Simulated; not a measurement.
# GeRh, HSE06: a self-consistent calculation at fixed positions

Program: an electronic-structure code (development build), plane waves with its own PAW datasets. The cell is a known structure type with other elements put in, then strained and with its atoms displaced. It was generated, and needn't be a real material.

## Input

Lengths are in Å, energies in eV and positions fractional. Keys for the starting density, mixing and convergence are left out.

```yaml
crystal:
  lattice:
    - [2.977348, -0.006855, -0.02588]
    - [-0.006855, 2.991497, 0.016601]
    - [-0.02588, 0.016601, 2.960774]
  atoms:
    - { symbol: Ge, position: [0.522005, 0.529085, 0.537832] }
    - { symbol: Rh, position: [0.033518, 0.988229, 0.090719], spin: 1.0 }
kpoints:
  mp_grid: { grid: [6, 6, 6], shift: [0, 0, 0] }
magnetization:
  spin_polarized: true
scf:
  occupations: { method: fermi_dirac }
hamiltonian:
  pseudopotentials: { kind: paw }
  xc: hse06
basis:
  ecutwfc: 420
```

## Result

- Free energy: -10701.2566 eV per cell, -5350.6283 eV per atom (its zero depends on the PAW datasets)
- Energy extrapolated to zero smearing: -10701.2422 eV per cell
- Valence electrons: 31
- k-points at the start of the run: 112
- Spin: collinear
- Total spin moment of the cell: about 0.2 μB

Electrons near each atom are the smooth valence density's integral over a sphere (radii in Å: Ge 1.40, Rh 1.40). The spheres may overlap, only waves up to 11 Å⁻¹ are summed, and the values aren't ionic charges. The spin moments are the program's own, from other spheres that don't overlap.

| Atom | Electrons | Spin moment, μB |
|---|---|---|
| Ge 1 | 13.43 | 0.01 |
| Rh 2 | 16.76 | 0.15 |

Long-wave Fourier components of the smooth valence density, as its integral over the cell times exp(-iG·r), in electrons:

| h k l | d, Å | Re | Im |
|---|---|---|---|
| 0 1 0 | 2.991 | 1.26 | 2.57 |
| 1 0 0 | 2.977 | 0.97 | -0.93 |
| 0 0 1 | 2.960 | -0.33 | -3.54 |
| 1 0 -1 | 2.118 | 14.4 | 3.32 |
| 0 1 1 | 2.116 | 13.3 | -6.57 |
| 1 -1 0 | 2.115 | 14.5 | -1.71 |
| 1 1 0 | 2.105 | 14.3 | -3.37 |
| 0 1 -1 | 2.093 | 13.2 | 4.72 |
| 1 0 1 | 2.081 | 12.0 | -7.76 |
| 1 -1 -1 | 1.738 | -1.22 | -0.34 |
| 1 1 -1 | 1.719 | -1.76 | 2.68 |
| 1 1 1 | 1.712 | -1.57 | 0.10 |
| 1 -1 1 | 1.705 | -2.94 | -2.56 |
| 0 2 0 | 1.496 | 8.94 | -1.47 |

This state isn't known to be the ground state.
